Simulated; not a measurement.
# RuHfB6Au3, PBE: a self-consistent calculation at fixed positions

Program: an electronic-structure code (development build), plane waves with its own PAW datasets. The cell is a stack of two films. It was generated, and needn't be a real material.

## Input

Lengths are in Å, energies in eV and positions fractional. Keys for the starting density, mixing and convergence are left out.

```yaml
crystal:
  lattice:
    - [3.463388, -0.05338, -0.102623]
    - [0.050376, -3.267182, -0.122094]
    - [-0.376699, 0.474893, 12.526324]
  atoms:
    - { symbol: Ru, position: [0.194714, 0.738299, 0.191012] }
    - { symbol: Hf, position: [0.688403, 0.238001, 0.063825] }
    - { symbol: B, position: [0.371005, 0.482023, 0.476701] }
    - { symbol: B, position: [0.38819, 0.985281, 0.703684] }
    - { symbol: B, position: [0.390984, 0.488154, 0.92937] }
    - { symbol: B, position: [0.372938, 0.486294, 0.327865] }
    - { symbol: B, position: [0.385702, 0.980062, 0.552432] }
    - { symbol: B, position: [0.387483, 0.490789, 0.773086] }
    - { symbol: Au, position: [0.883398, 0.985729, 0.40159] }
    - { symbol: Au, position: [0.887744, 0.497038, 0.626709] }
    - { symbol: Au, position: [0.885663, 0.988412, 0.85382] }
kpoints:
  mp_grid: { grid: [5, 6, 2], shift: [0.5, 0.0, 0.5] }
magnetization:
  spin_polarized: false
scf:
  occupations: { method: fermi_dirac }
  lower_state_search: "off"
hamiltonian:
  pseudopotentials: { kind: paw }
  xc: pbe
basis:
  ecutwfc: 420
```

## Result

- Free energy: -61975.2469 eV per cell, -5634.1134 eV per atom (its zero depends on the PAW datasets)
- Energy extrapolated to zero smearing: -61975.1673 eV per cell
- Valence electrons: 117
- k-points at the start of the run: 30
- Spin: not polarised

Electrons near each atom are the smooth valence density's integral over a sphere (radii in Å: Ru 1.40, Hf 1.40, B 1.15, Au 1.40). The spheres may overlap, only waves up to 11 Å⁻¹ are summed, and the values aren't ionic charges.

| Atom | Electrons |
|---|---|
| Ru 1 | 15.13 |
| Hf 2 | 24.10 |
| B 3 | 2.92 |
| B 4 | 2.94 |
| B 5 | 2.72 |
| B 6 | 2.73 |
| B 7 | 2.89 |
| B 8 | 2.90 |
| Au 9 | 17.87 |
| Au 10 | 17.93 |
| Au 11 | 17.91 |

Long-wave Fourier components of the smooth valence density, as its integral over the cell times exp(-iG·r), in electrons:

| h k l | d, Å | Re | Im |
|---|---|---|---|
| 0 0 1 | 12.484 | 7.48 | -2.42 |
| 0 0 2 | 6.242 | 6.58 | -8.47 |
| 0 0 3 | 4.161 | -2.00 | -12.5 |
| 1 0 0 | 3.458 | 18.5 | 26.4 |
| 1 0 -1 | 3.383 | -3.56 | 0.26 |
| 1 0 1 | 3.284 | -20.4 | 12.6 |
| 0 1 0 | 3.259 | 9.86 | -6.31 |
| 0 1 -1 | 3.212 | 3.35 | -8.69 |
| 0 0 4 | 3.121 | -29.1 | -5.83 |
| 1 0 -2 | 3.102 | -5.88 | 9.01 |
| 0 1 1 | 3.098 | 7.89 | -17.6 |
| 0 1 -2 | 2.981 | 9.75 | -47.9 |
| 1 0 2 | 2.953 | -7.48 | 27.2 |
| 0 1 2 | 2.805 | -5.21 | 9.53 |

This state isn't known to be the ground state.
